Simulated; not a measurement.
# Bi2IO4Lu, PBE: a self-consistent calculation at fixed positions

Program: an electronic-structure code (development build), plane waves with its own PAW datasets. The cell is strained, with displaced atoms. It was generated, and needn't be a real material.

## Input

Lengths are in Å, energies in eV and positions fractional. Keys for the starting density, mixing and convergence are left out.

```yaml
crystal:
  lattice:
    - [3.850785, -0.00034, 0.017029]
    - [-0.00034, 3.787034, -0.014152]
    - [0.041982, -0.034889, 9.326986]
  atoms:
    - { symbol: Bi, position: [0.513873, 0.550359, 0.746578] }
    - { symbol: Bi, position: [0.547981, 0.488302, 0.251801] }
    - { symbol: I, position: [0.025249, 0.974888, 0.488512] }
    - { symbol: O, position: [0.519693, 0.004973, 0.858436] }
    - { symbol: O, position: [0.023474, 0.541715, 0.863383] }
    - { symbol: O, position: [0.584454, 0.007805, 0.142989] }
    - { symbol: O, position: [0.029135, 0.474137, 0.132744] }
    - { symbol: Lu, position: [0.009709, 0.007315, 0.993859] }
kpoints:
  mp_grid: { grid: [5, 5, 2], shift: [0.0, 0.5, 0.0] }
magnetization:
  spin_polarized: false
scf:
  occupations: { method: fermi_dirac }
  lower_state_search: "off"
hamiltonian:
  pseudopotentials: { kind: paw }
  xc: pbe
basis:
  ecutwfc: 420
```

## Result

- Free energy: -49312.0256 eV per cell, -6164.0032 eV per atom (its zero depends on the PAW datasets)
- Energy extrapolated to zero smearing: -49312.0256 eV per cell
- Valence electrons: 96
- k-points at the start of the run: 26
- Spin: not polarised

Electrons near each atom are the smooth valence density's integral over a sphere (radii in Å: Bi 1.40, I 1.40, O 0.95, Lu 1.40). The spheres may overlap, only waves up to 11 Å⁻¹ are summed, and the values aren't ionic charges.

| Atom | Electrons |
|---|---|
| Bi 1 | 12.92 |
| Bi 2 | 12.89 |
| I 3 | 15.16 |
| O 4 | 5.79 |
| O 5 | 5.77 |
| O 6 | 5.79 |
| O 7 | 5.75 |
| Lu 8 | 23.19 |

Long-wave Fourier components of the smooth valence density, as its integral over the cell times exp(-iG·r), in electrons:

| h k l | d, Å | Re | Im |
|---|---|---|---|
| 0 0 1 | 9.326 | 22.4 | -0.21 |
| 0 0 2 | 4.663 | 8.50 | 3.28 |
| 1 0 0 | 3.851 | 13.1 | 2.15 |
| 0 1 0 | 3.787 | 12.7 | 3.37 |
| 1 0 1 | 3.571 | 11.7 | 0.63 |
| 1 0 -1 | 3.548 | 5.35 | 2.30 |
| 0 1 -1 | 3.518 | 12.5 | -2.97 |
| 0 1 1 | 3.500 | 2.69 | -2.35 |
| 0 0 3 | 3.109 | -7.77 | -0.36 |
| 1 0 2 | 2.982 | 44.8 | -3.75 |
| 1 0 -2 | 2.956 | 40.8 | -8.34 |
| 0 1 -2 | 2.950 | 43.0 | -4.07 |
| 0 1 2 | 2.929 | 38.7 | 1.94 |
| 1 -1 0 | 2.700 | 22.1 | -0.76 |

This state isn't known to be the ground state.
